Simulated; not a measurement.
# Co4O8H4, PBE +U: a self-consistent calculation at fixed positions

Program: an electronic-structure code (development build), plane waves with its own PAW datasets. The cell is a known structure type with other elements put in, at an estimated volume. It was generated, and needn't be a real material.

## Input

Lengths are in Å, energies in eV and positions fractional. Keys for the starting density, mixing and convergence are left out.

```yaml
crystal:
  lattice:
    - [4.61687463, 4.13848034, 0.0]
    - [4.61687463, -4.13848034, 0.0]
    - [0.0, 0.0, 2.77458031]
  atoms:
    - { symbol: Co, position: [0.13745, 0.86255, 0.0] }
    - { symbol: Co, position: [0.63745, 0.36255, 0.0] }
    - { symbol: Co, position: [0.11255, 0.38745, 0.5] }
    - { symbol: Co, position: [0.61255, 0.88745, 0.5] }
    - { symbol: O, position: [0.42135, 0.92265, 0.0] }
    - { symbol: O, position: [0.92135, 0.42265, 0.0] }
    - { symbol: O, position: [0.17265, 0.67135, 0.5] }
    - { symbol: O, position: [0.67265, 0.17135, 0.5] }
    - { symbol: O, position: [0.3231, 0.3239, 0.0] }
    - { symbol: O, position: [0.8231, 0.8239, 0.0] }
    - { symbol: O, position: [0.0739, 0.0731, 0.5] }
    - { symbol: O, position: [0.5739, 0.5731, 0.5] }
    - { symbol: H, position: [0.3582, 0.1584, 0.0] }
    - { symbol: H, position: [0.8582, 0.6584, 0.0] }
    - { symbol: H, position: [0.4084, 0.6082, 0.5] }
    - { symbol: H, position: [0.9084, 0.1082, 0.5] }
kpoints:
  mp_grid: { grid: [3, 3, 6], shift: [0.0, 0.0, 0.5] }
magnetization:
  spin_polarized: false
scf:
  occupations: { method: fermi_dirac }
hamiltonian:
  pseudopotentials: { kind: paw }
  xc: pbe
  hubbard:
    projectors: all-electron-ortho-atomic
    sites: [{ species: Co, l: d, u_eff: 5.62 }]
basis:
  ecutwfc: 420
```

## Result

- Free energy: -25091.8008 eV per cell, -1568.2375 eV per atom (its zero depends on the PAW datasets)
- Energy extrapolated to zero smearing: -25091.8007 eV per cell
- Valence electrons: 120
- k-points at the start of the run: 12
- Spin: not polarised

Electrons near each atom are the smooth valence density's integral over a sphere (radii in Å: Co 1.39, O 0.95, H 0.66). The spheres may overlap, only waves up to 11 Å⁻¹ are summed, and the values aren't ionic charges.

| Atom | Electrons |
|---|---|
| Co 1 | 18.26 |
| Co 2 | 18.26 |
| Co 3 | 18.26 |
| Co 4 | 18.26 |
| O 5 | 5.85 |
| O 6 | 5.85 |
| O 7 | 5.85 |
| O 8 | 5.85 |
| O 9 | 5.90 |
| O 10 | 5.90 |
| O 11 | 5.90 |
| O 12 | 5.90 |
| H 13 | 0.99 |
| H 14 | 0.99 |
| H 15 | 0.99 |
| H 16 | 0.99 |

Eigenvalues of the Hubbard occupation matrices (for one spin):

- Co 1 3d: 0.34 0.34 0.99 0.99 1.00
- Co 2 3d: 0.34 0.34 0.99 0.99 1.00
- Co 3 3d: 0.34 0.34 0.99 0.99 1.00
- Co 4 3d: 0.34 0.34 0.99 0.99 1.00

Long-wave Fourier components of the smooth valence density, as the integral over the cell of the density times exp(-iG·r), in electrons:

| h k l | d, Å | Re | Im |
|---|---|---|---|
| 1 -1 0 | 4.138 | -8.02 | 0.00 |
| 0 2 0 | 3.082 | -0.06 | 47.6 |
| 2 0 0 | 3.082 | 0.06 | -47.6 |
| 1 1 1 | 2.378 | 24.7 | -0.42 |
| 1 1 -1 | 2.378 | 24.7 | -0.42 |
| 2 2 0 | 2.308 | 35.0 | -0.84 |
| 1 -1 1 | 2.305 | 0.00 | -43.7 |
| 1 -1 -1 | 2.305 | 0.00 | -43.7 |
| 2 -2 0 | 2.069 | -13.0 | 0.00 |
| 0 2 1 | 2.062 | -7.14 | 20.6 |
| 0 2 -1 | 2.062 | -7.14 | 20.6 |
| 2 0 1 | 2.062 | -7.14 | 20.6 |
| 2 0 -1 | 2.062 | -7.14 | 20.6 |
| 1 3 0 | 2.016 | -4.32 | -23.3 |

This state isn't known to be the ground state. Spin polarisation was switched off, and a magnetic state may lie much lower.
